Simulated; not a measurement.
# Te2Rb4O6, r2SCAN with spin-orbit coupling: a self-consistent calculation at fixed positions

Program: an electronic-structure code (development build), plane waves with its own PAW datasets. The cell is strained, with displaced atoms. It was generated, and needn't be a real material.

## Input

Lengths are in Å, energies in eV and positions fractional. Keys for the starting density, mixing and convergence are left out.

```yaml
crystal:
  lattice:
    - [-0.005316, 6.376568, 0.000841]
    - [5.55211, -3.192894, -0.00239]
    - [0.002625, -0.000972, -7.394561]
  atoms:
    - { symbol: Te, position: [0.338886, 0.680152, 0.649861] }
    - { symbol: Te, position: [0.659901, 0.321735, 0.354662] }
    - { symbol: Rb, position: [0.660182, 0.329269, 0.872156] }
    - { symbol: Rb, position: [0.340164, 0.674847, 0.12543] }
    - { symbol: O, position: [0.763544, 0.526305, 0.547618] }
    - { symbol: O, position: [0.233854, 0.462266, 0.450107] }
    - { symbol: Rb, position: [0.003958, 0.002937, 0.502888] }
    - { symbol: Rb, position: [0.998108, 0.999843, 0.001091] }
    - { symbol: O, position: [0.192331, 0.808888, 0.781597] }
    - { symbol: O, position: [0.380667, 0.186613, 0.221748] }
    - { symbol: O, position: [0.804744, 0.186473, 0.215816] }
    - { symbol: O, position: [0.61329, 0.80213, 0.782946] }
kpoints:
  mp_grid: { grid: [3, 3, 3], shift: [0.0, 0.0, 0.0] }
magnetization:
  noncollinear: true
  spin_orbit: true
scf:
  occupations: { method: fermi_dirac, width: 0.0347 }
hamiltonian:
  pseudopotentials: { kind: paw_fr }
  xc: r2scan
basis:
  ecutwfc: 500
```

## Result

- Free energy: -30469.7240 eV per cell, -2539.1437 eV per atom (its zero depends on the PAW datasets)
- Energy extrapolated to zero smearing: -30469.7031 eV per cell
- Valence electrons: 104
- k-points at the start of the run: 14
- Spin: spinor wavefunctions, with every site's spin moment under 0.01 μB

Electrons near each atom are the smooth valence density's integral over a sphere (radii in Å: Te 1.40, Rb 1.40, O 0.95). The spheres may overlap, only waves up to 11 Å⁻¹ are summed, and the values aren't ionic charges.

| Atom | Electrons |
|---|---|
| Te 1 | 15.03 |
| Te 2 | 15.03 |
| Rb 3 | 7.48 |
| Rb 4 | 7.48 |
| O 5 | 5.71 |
| O 6 | 5.65 |
| Rb 7 | 7.52 |
| Rb 8 | 7.52 |
| O 9 | 5.76 |
| O 10 | 5.74 |
| O 11 | 5.71 |
| O 12 | 5.76 |

Long-wave Fourier components of the smooth valence density, as its integral over the cell times exp(-iG·r), in electrons:

| h k l | d, Å | Re | Im |
|---|---|---|---|
| 0 0 1 | 7.395 | -13.0 | 0.28 |
| 0 1 0 | 5.549 | -6.64 | -0.15 |
| 1 -1 0 | 5.533 | -10.2 | -0.23 |
| 1 0 0 | 5.525 | -11.1 | -0.25 |
| 0 1 1 | 4.440 | -16.3 | 0.39 |
| 0 1 -1 | 4.437 | 44.1 | 1.37 |
| 1 -1 -1 | 4.431 | 9.42 | 0.77 |
| 1 -1 1 | 4.429 | -6.69 | 0.51 |
| 1 0 1 | 4.426 | 9.64 | 0.08 |
| 1 0 -1 | 4.426 | -7.05 | 0.18 |
| 0 0 2 | 3.697 | -6.13 | 0.12 |
| 1 -2 0 | 3.202 | 35.3 | 0.51 |
| 1 1 0 | 3.198 | 35.5 | -0.69 |
| 2 -1 0 | 3.188 | 30.1 | 0.08 |

A later search on this cell and these settings reached a state 45 meV per atom lower, so the state above isn't the ground state.
